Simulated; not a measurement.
# CdTa3, PBE: a self-consistent calculation at fixed positions

Program: an electronic-structure code (development build), plane waves with its own PAW datasets. The cell is a known structure type with other elements put in, then strained and with its atoms displaced. It was generated, and needn't be a real material.

## Input

Lengths are in Å, energies in eV and positions fractional. Keys for the starting density, mixing and convergence are left out.

```yaml
crystal:
  lattice:
    - [5.103581, 0.07554, 0.06182]
    - [0.07554, 5.225038, -0.024371]
    - [0.06182, -0.024371, 5.255513]
  atoms:
    - { symbol: Cd, position: [0.003295, 0.011634, 0.998528] }
    - { symbol: Ta, position: [0.521987, 0.002174, 0.510204] }
    - { symbol: Ta, position: [0.990135, 0.530159, 0.512848] }
    - { symbol: Ta, position: [0.521481, 0.494952, 0.985157] }
kpoints:
  mp_grid: { grid: [4, 4, 4], shift: [0.0, 0.5, 0.5] }
magnetization:
  spin_polarized: false
scf:
  occupations: { method: fermi_dirac }
  lower_state_search: "off"
hamiltonian:
  pseudopotentials: { kind: paw }
  xc: pbe
basis:
  ecutwfc: 420
```

## Result

- Free energy: -38040.7208 eV per cell, -9510.1802 eV per atom (its zero depends on the PAW datasets)
- Energy extrapolated to zero smearing: -38040.5810 eV per cell
- Valence electrons: 59
- k-points at the start of the run: 32
- Spin: not polarised

Electrons near each atom are the smooth valence density's integral over a sphere (radii in Å: Cd 1.40, Ta 1.40). The spheres may overlap, only waves up to 11 Å⁻¹ are summed, and the values aren't ionic charges.

| Atom | Electrons |
|---|---|
| Cd 1 | 18.49 |
| Ta 2 | 10.51 |
| Ta 3 | 10.52 |
| Ta 4 | 10.51 |

Long-wave Fourier components of the smooth valence density, as its integral over the cell times exp(-iG·r), in electrons:

| h k l | d, Å | Re | Im |
|---|---|---|---|
| 0 0 1 | 5.254 | 7.24 | 2.60 |
| 0 1 0 | 5.223 | 7.38 | 0.20 |
| 1 0 0 | 5.101 | 7.42 | 3.03 |
| 0 1 -1 | 3.723 | 7.25 | -2.05 |
| 1 0 1 | 3.705 | 7.16 | -1.36 |
| 1 1 0 | 3.704 | 7.36 | -0.05 |
| 0 1 1 | 3.686 | 7.10 | -3.53 |
| 1 0 -1 | 3.617 | 7.58 | -0.39 |
| 1 -1 0 | 3.597 | 7.51 | -1.51 |
| 1 1 1 | 3.043 | 32.6 | -3.96 |
| 1 1 -1 | 3.013 | 32.4 | -3.49 |
| 1 -1 1 | 3.001 | 32.2 | 0.23 |
| 1 -1 -1 | 2.936 | 31.1 | 0.62 |
| 0 0 2 | 2.627 | 28.1 | -0.36 |

This state isn't known to be the ground state.
